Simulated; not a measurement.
# Se4Cl4Hg6, r2SCAN: a self-consistent calculation at fixed positions

Program: an electronic-structure code (development build), plane waves with its own PAW datasets. The cell matches entry 1538505 of the Crystallography Open Database, at 1.023 times its volume per atom.

## Input

Lengths are in Å, energies in eV and positions fractional. Keys for the starting density, mixing and convergence are left out.

```yaml
crystal:
  lattice:
    - [-4.564386, 4.564386, 4.564386]
    - [4.564386, -4.564386, 4.564386]
    - [4.564386, 4.564386, -4.564386]
  atoms:
    - { symbol: Se, position: [0.548, 0.548, 0.548] }
    - { symbol: Se, position: [0.5, 0.0, 0.952] }
    - { symbol: Se, position: [0.952, 0.5, 0.0] }
    - { symbol: Se, position: [0.0, 0.952, 0.5] }
    - { symbol: Cl, position: [0.028, 0.028, 0.028] }
    - { symbol: Cl, position: [0.5, 0.0, 0.472] }
    - { symbol: Cl, position: [0.472, 0.5, 0.0] }
    - { symbol: Cl, position: [0.0, 0.472, 0.5] }
    - { symbol: Hg, position: [0.25, 0.555, 0.305] }
    - { symbol: Hg, position: [0.75, 0.945, 0.195] }
    - { symbol: Hg, position: [0.305, 0.25, 0.555] }
    - { symbol: Hg, position: [0.195, 0.75, 0.945] }
    - { symbol: Hg, position: [0.555, 0.305, 0.25] }
    - { symbol: Hg, position: [0.945, 0.195, 0.75] }
kpoints:
  mp_grid: { grid: [3, 3, 3], shift: [0.0, 0.0, 0.0] }
magnetization:
  spin_polarized: false
scf:
  occupations: { method: fermi_dirac }
  lower_state_search: "off"
hamiltonian:
  pseudopotentials: { kind: paw }
  xc: r2scan
basis:
  ecutwfc: 500
```

## Result

- Free energy: -109221.5055 eV per cell, -7801.5361 eV per atom (its zero depends on the PAW datasets)
- Energy extrapolated to zero smearing: -109221.5055 eV per cell
- Valence electrons: 212
- k-points at the start of the run: 4
- Spin: not polarised

Electrons near each atom are the smooth valence density's integral over a sphere (radii in Å: Se 1.40, Cl 1.28, Hg 1.40). The spheres may overlap, only waves up to 11 Å⁻¹ are summed, and the values aren't ionic charges.

| Atom | Electrons |
|---|---|
| Se 1 | 15.05 |
| Se 2 | 15.05 |
| Se 3 | 15.05 |
| Se 4 | 15.05 |
| Cl 5 | 6.18 |
| Cl 6 | 6.18 |
| Cl 7 | 6.18 |
| Cl 8 | 6.18 |
| Hg 9 | 18.56 |
| Hg 10 | 18.56 |
| Hg 11 | 18.56 |
| Hg 12 | 18.56 |
| Hg 13 | 18.56 |
| Hg 14 | 18.56 |

Long-wave Fourier components of the smooth valence density, as its integral over the cell times exp(-iG·r), in electrons:

| h k l | d, Å | Re | Im |
|---|---|---|---|
| 0 0 1 | 6.455 | 0.00 | -14.9 |
| 0 1 0 | 6.455 | 0.00 | -14.9 |
| 0 1 -1 | 6.455 | 0.00 | 14.9 |
| 1 0 0 | 6.455 | 0.00 | -14.9 |
| 1 0 -1 | 6.455 | 0.00 | -14.9 |
| 1 -1 0 | 6.455 | 0.00 | 14.9 |
| 1 1 -1 | 4.564 | -54.5 | 0.00 |
| 1 -1 1 | 4.564 | -54.5 | 0.00 |
| 1 -1 -1 | 4.564 | -54.5 | 0.00 |
| 0 1 1 | 3.727 | 16.0 | 28.6 |
| 0 1 -2 | 3.727 | 16.0 | 28.6 |
| 0 2 -1 | 3.727 | -16.0 | 28.6 |
| 1 0 1 | 3.727 | 16.0 | 28.6 |
| 1 0 -2 | 3.727 | -16.0 | -28.6 |

This state isn't known to be the ground state.
